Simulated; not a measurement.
# NCuLi, PBE: a self-consistent calculation at fixed positions

Program: an electronic-structure code (development build), plane waves with its own PAW datasets. The cell is a known structure type with other elements put in, then strained and with its atoms displaced. It was generated, and needn't be a real material.

## Input

Lengths are in Å, energies in eV and positions fractional. Keys for the starting density, mixing and convergence are left out.

```yaml
crystal:
  lattice:
    - [0.094809, 2.423177, 2.390301]
    - [2.442486, 0.044295, 2.440814]
    - [2.451513, 2.482718, 0.035268]
  atoms:
    - { symbol: "N", position: [0.03726, 0.024572, 0.972263] }
    - { symbol: Cu, position: [0.732465, 0.770417, 0.738089] }
    - { symbol: Li, position: [0.159962, 0.212425, 0.309513] }
kpoints:
  mp_grid: { grid: [7, 6, 6], shift: [0.5, 0.5, 0.5] }
magnetization:
  spin_polarized: false
scf:
  occupations: { method: fermi_dirac }
  lower_state_search: "off"
hamiltonian:
  pseudopotentials: { kind: paw }
  xc: pbe
basis:
  ecutwfc: 420
```

## Result

- Free energy: -7213.0081 eV per cell, -2404.3360 eV per atom (its zero depends on the PAW datasets)
- Energy extrapolated to zero smearing: -7212.9783 eV per cell
- Valence electrons: 27
- k-points at the start of the run: 126
- Spin: not polarised

Electrons near each atom are the smooth valence density's integral over a sphere (radii in Å: N 1.02, Cu 1.40, Li 1.40). The spheres may overlap, only waves up to 11 Å⁻¹ are summed, and the values aren't ionic charges.

| Atom | Electrons |
|---|---|
| N 1 | 4.83 |
| Cu 2 | 18.99 |
| Li 3 | 4.14 |

Long-wave Fourier components of the smooth valence density, as its integral over the cell times exp(-iG·r), in electrons:

| h k l | d, Å | Re | Im |
|---|---|---|---|
| 1 1 1 | 2.849 | 3.22 | -13.2 |
| 0 0 1 | 2.793 | 1.43 | 12.9 |
| 0 1 0 | 2.780 | 5.40 | 11.6 |
| 1 0 0 | 2.703 | 2.48 | 11.5 |
| 1 0 1 | 2.429 | -11.7 | -2.88 |
| 0 1 1 | 2.397 | -11.8 | 0.98 |
| 1 1 0 | 2.397 | -11.5 | -2.01 |
| 1 1 2 | 1.744 | 12.8 | 1.34 |
| 1 2 1 | 1.726 | 12.4 | -0.41 |
| 0 1 -1 | 1.712 | 12.2 | -1.70 |
| 2 1 1 | 1.700 | 11.7 | 2.15 |
| 1 -1 0 | 1.670 | 12.1 | 2.62 |
| 1 0 -1 | 1.665 | 11.7 | 0.87 |
| 2 1 2 | 1.481 | -0.45 | 6.96 |

This state isn't known to be the ground state.
